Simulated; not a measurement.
# AuPdGa2Ca2, PBE: a self-consistent calculation at fixed positions

Program: an electronic-structure code (development build), plane waves with its own PAW datasets. The cell is a crystal's, with a point defect. It was generated, and needn't be a real material.

## Input

Lengths are in Å, energies in eV and positions fractional. Keys for the starting density, mixing and convergence are left out.

```yaml
crystal:
  lattice:
    - [-2.052392, 3.540134, 3.936069]
    - [4.200402, -0.025258, 0.078443]
    - [2.012572, 3.346942, -3.782729]
  atoms:
    - { symbol: Au, position: [0.878195, 0.682384, 0.536926] }
    - { symbol: Pd, position: [0.470488, 0.663308, 0.101217] }
    - { symbol: Ga, position: [0.319055, 0.027985, 0.283066] }
    - { symbol: Ga, position: [0.705758, 0.020597, 0.667716] }
    - { symbol: Ca, position: [0.299436, 0.308696, 0.69015] }
    - { symbol: Ca, position: [0.899237, 0.411177, 0.109367] }
kpoints:
  mp_grid: { grid: [4, 5, 4], shift: [0.5, 0.5, 0.5] }
magnetization:
  spin_polarized: false
scf:
  occupations: { method: fermi_dirac }
  lower_state_search: "off"
hamiltonian:
  pseudopotentials: { kind: paw }
  xc: pbe
basis:
  ecutwfc: 420
```

## Result

- Free energy: -31325.3239 eV per cell, -5220.8873 eV per atom (its zero depends on the PAW datasets)
- Energy extrapolated to zero smearing: -31325.2662 eV per cell
- Valence electrons: 83
- k-points at the start of the run: 40
- Spin: not polarised

Electrons near each atom are the smooth valence density's integral over a sphere (radii in Å: Au 1.40, Pd 1.40, Ga 1.40, Ca 1.40). The spheres may overlap, only waves up to 11 Å⁻¹ are summed, and the values aren't ionic charges.

| Atom | Electrons |
|---|---|
| Au 1 | 18.10 |
| Pd 2 | 17.43 |
| Ga 3 | 12.28 |
| Ga 4 | 12.41 |
| Ca 5 | 8.59 |
| Ca 6 | 8.60 |

Long-wave Fourier components of the smooth valence density, as its integral over the cell times exp(-iG·r), in electrons:

| h k l | d, Å | Re | Im |
|---|---|---|---|
| 1 0 0 | 5.274 | -7.59 | 5.99 |
| 0 0 1 | 5.048 | -7.80 | -4.34 |
| 1 0 -1 | 3.894 | -0.60 | -15.8 |
| 0 1 0 | 3.753 | -0.72 | 11.4 |
| 1 -1 -1 | 3.640 | 2.22 | 11.9 |
| 1 -1 0 | 3.605 | 2.65 | -0.89 |
| 0 1 1 | 3.563 | -3.70 | 0.84 |
| 1 0 1 | 3.441 | -25.0 | -2.10 |
| 1 1 0 | 2.702 | -14.7 | -4.06 |
| 0 1 -1 | 2.656 | -14.0 | -3.88 |
| 2 0 0 | 2.637 | -5.08 | 23.7 |
| 2 -1 -1 | 2.635 | -15.6 | -8.07 |
| 1 -1 -2 | 2.561 | -11.2 | -0.94 |
| 1 1 1 | 2.549 | -8.72 | -21.7 |

This state isn't known to be the ground state.
